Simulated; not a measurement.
# F6CuSn, r2SCAN +U: a self-consistent calculation at fixed positions

Program: an electronic-structure code (development build), plane waves with its own PAW datasets. The cell is strained, with displaced atoms. It was generated, and needn't be a real material.

## Input

Lengths are in Å, energies in eV and positions fractional. Keys for the starting density, mixing and convergence are left out.

```yaml
crystal:
  lattice:
    - [2.49141, 4.355262, -0.001208]
    - [-2.493427, 4.356427, -0.054808]
    - [-2.444622, 1.423486, 4.405392]
  atoms:
    - { symbol: F, position: [0.375135, 0.583681, 0.211357] }
    - { symbol: F, position: [0.012354, 0.173618, 0.215524] }
    - { symbol: F, position: [0.785379, 0.760452, 0.242536] }
    - { symbol: F, position: [0.646087, 0.402169, 0.78834] }
    - { symbol: F, position: [0.015068, 0.794988, 0.761389] }
    - { symbol: F, position: [0.211117, 0.211994, 0.795854] }
    - { symbol: Cu, position: [0.481379, 0.027097, 0.452484] }
    - { symbol: Sn, position: [0.052039, 0.97059, 0.020941] }
kpoints:
  mp_grid: { grid: [4, 5, 4], shift: [0.5, 0.5, 0.5] }
magnetization:
  spin_polarized: true
scf:
  occupations: { method: fermi_dirac }
hamiltonian:
  pseudopotentials: { kind: paw }
  xc: r2scan
  hubbard:
    projectors: all-electron-ortho-atomic
    sites: [{ species: Cu, l: d, u_eff: 1.47 }]
basis:
  ecutwfc: 500
```

## Result

- Free energy: -17521.9476 eV per cell, -2190.2434 eV per atom (its zero depends on the PAW datasets)
- Energy extrapolated to zero smearing: -17521.9431 eV per cell
- Valence electrons: 75
- k-points at the start of the run: 40
- Spin: collinear
- Total spin moment of the cell: about 1.0 μB

Electrons near each atom are the smooth valence density's integral over a sphere (radii in Å: F 0.96, Cu 1.40, Sn 1.40). The spheres may overlap, only waves up to 11 Å⁻¹ are summed, and the values aren't ionic charges. The spin moments are the program's own, from other spheres that don't overlap.

| Atom | Electrons | Spin moment, μB |
|---|---|---|
| F 1 | 7.11 | 0.01 |
| F 2 | 6.94 | 0.02 |
| F 3 | 6.69 | 0.11 |
| F 4 | 6.81 | 0.02 |
| F 5 | 6.74 | 0.04 |
| F 6 | 6.85 | 0.03 |
| Cu 7 | 17.60 | 0.77 |
| Sn 8 | 15.53 | 0.00 |

Eigenvalues of the Hubbard occupation matrices (spin up; spin down):

- Cu 7 3d: 0.99 0.99 0.99 0.99 1.00; 0.24 0.99 0.99 1.00 1.00

Long-wave Fourier components of the smooth valence density, as its integral over the cell times exp(-iG·r), in electrons:

| h k l | d, Å | Re | Im |
|---|---|---|---|
| 0 0 1 | 4.441 | 1.61 | -6.08 |
| 1 1 0 | 4.156 | -0.87 | -1.87 |
| 1 0 0 | 4.129 | 0.68 | -5.45 |
| 0 1 1 | 4.085 | -0.12 | -3.64 |
| 0 1 0 | 3.671 | 20.3 | -0.78 |
| 1 1 1 | 3.624 | 21.9 | 0.24 |
| 1 0 -1 | 3.607 | 21.5 | -6.74 |
| 1 1 -1 | 2.662 | 24.3 | -6.47 |
| 1 0 1 | 2.655 | 21.5 | 1.68 |
| 0 1 2 | 2.607 | 25.2 | 3.75 |
| 1 2 1 | 2.509 | 3.64 | -1.58 |
| 2 1 0 | 2.509 | 13.3 | -2.87 |
| 1 -1 -1 | 2.492 | 4.65 | 0.57 |
| 0 1 -1 | 2.295 | -11.4 | 5.77 |

This state isn't known to be the ground state.
